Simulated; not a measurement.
# Lu2Si2Al, r2SCAN: a self-consistent calculation at fixed positions

Program: an electronic-structure code (development build), plane waves with its own PAW datasets. The cell is strained, with displaced atoms. It was generated, and needn't be a real material.

## Input

Lengths are in Å, energies in eV and positions fractional. Keys for the starting density, mixing and convergence are left out.

```yaml
crystal:
  lattice:
    - [-0.037883, -0.029847, 3.838991]
    - [4.126928, -2.868047, 1.900772]
    - [4.05403, 2.703382, -1.980457]
  atoms:
    - { symbol: Lu, position: [0.461714, 0.722579, 0.703577] }
    - { symbol: Lu, position: [0.52511, 0.270069, 0.302739] }
    - { symbol: Si, position: [0.801728, 0.720615, 0.310985] }
    - { symbol: Si, position: [0.171758, 0.283991, 0.694801] }
    - { symbol: Al, position: [0.013461, 0.003944, 0.003885] }
kpoints:
  mp_grid: { grid: [6, 4, 4], shift: [0.5, 0.0, 0.0] }
magnetization:
  spin_polarized: false
scf:
  occupations: { method: fermi_dirac }
  lower_state_search: "off"
hamiltonian:
  pseudopotentials: { kind: paw }
  xc: r2scan
basis:
  ecutwfc: 500
```

## Result

- Free energy: -31308.8992 eV per cell, -6261.7798 eV per atom (its zero depends on the PAW datasets)
- Energy extrapolated to zero smearing: -31308.8677 eV per cell
- Valence electrons: 61
- k-points at the start of the run: 48
- Spin: not polarised

Electrons near each atom are the smooth valence density's integral over a sphere (radii in Å: Lu 1.40, Si 1.40, Al 1.40). The spheres may overlap, only waves up to 11 Å⁻¹ are summed, and the values aren't ionic charges.

| Atom | Electrons |
|---|---|
| Lu 1 | 23.10 |
| Lu 2 | 23.11 |
| Si 3 | 3.81 |
| Si 4 | 3.81 |
| Al 5 | 2.39 |

Long-wave Fourier components of the smooth valence density, as its integral over the cell times exp(-iG·r), in electrons:

| h k l | d, Å | Re | Im |
|---|---|---|---|
| 0 1 0 | 4.673 | -5.60 | -0.17 |
| 0 0 1 | 4.501 | -12.9 | 0.24 |
| 0 1 1 | 4.087 | -30.5 | -0.32 |
| 1 0 -1 | 3.501 | 1.84 | -0.15 |
| 1 1 0 | 3.448 | 10.5 | 0.49 |
| 1 1 -1 | 3.178 | -34.4 | -3.04 |
| 1 0 0 | 3.131 | -32.9 | -1.41 |
| 0 1 -1 | 2.769 | 31.1 | 1.38 |
| 1 -1 -1 | 2.534 | 30.1 | 1.15 |
| 1 2 0 | 2.517 | 26.9 | 2.32 |
| 1 0 -2 | 2.501 | 28.2 | 2.27 |
| 0 2 1 | 2.485 | 17.4 | 0.44 |
| 1 1 1 | 2.440 | 24.1 | 1.06 |
| 0 1 2 | 2.407 | 20.2 | -0.32 |

This state isn't known to be the ground state.
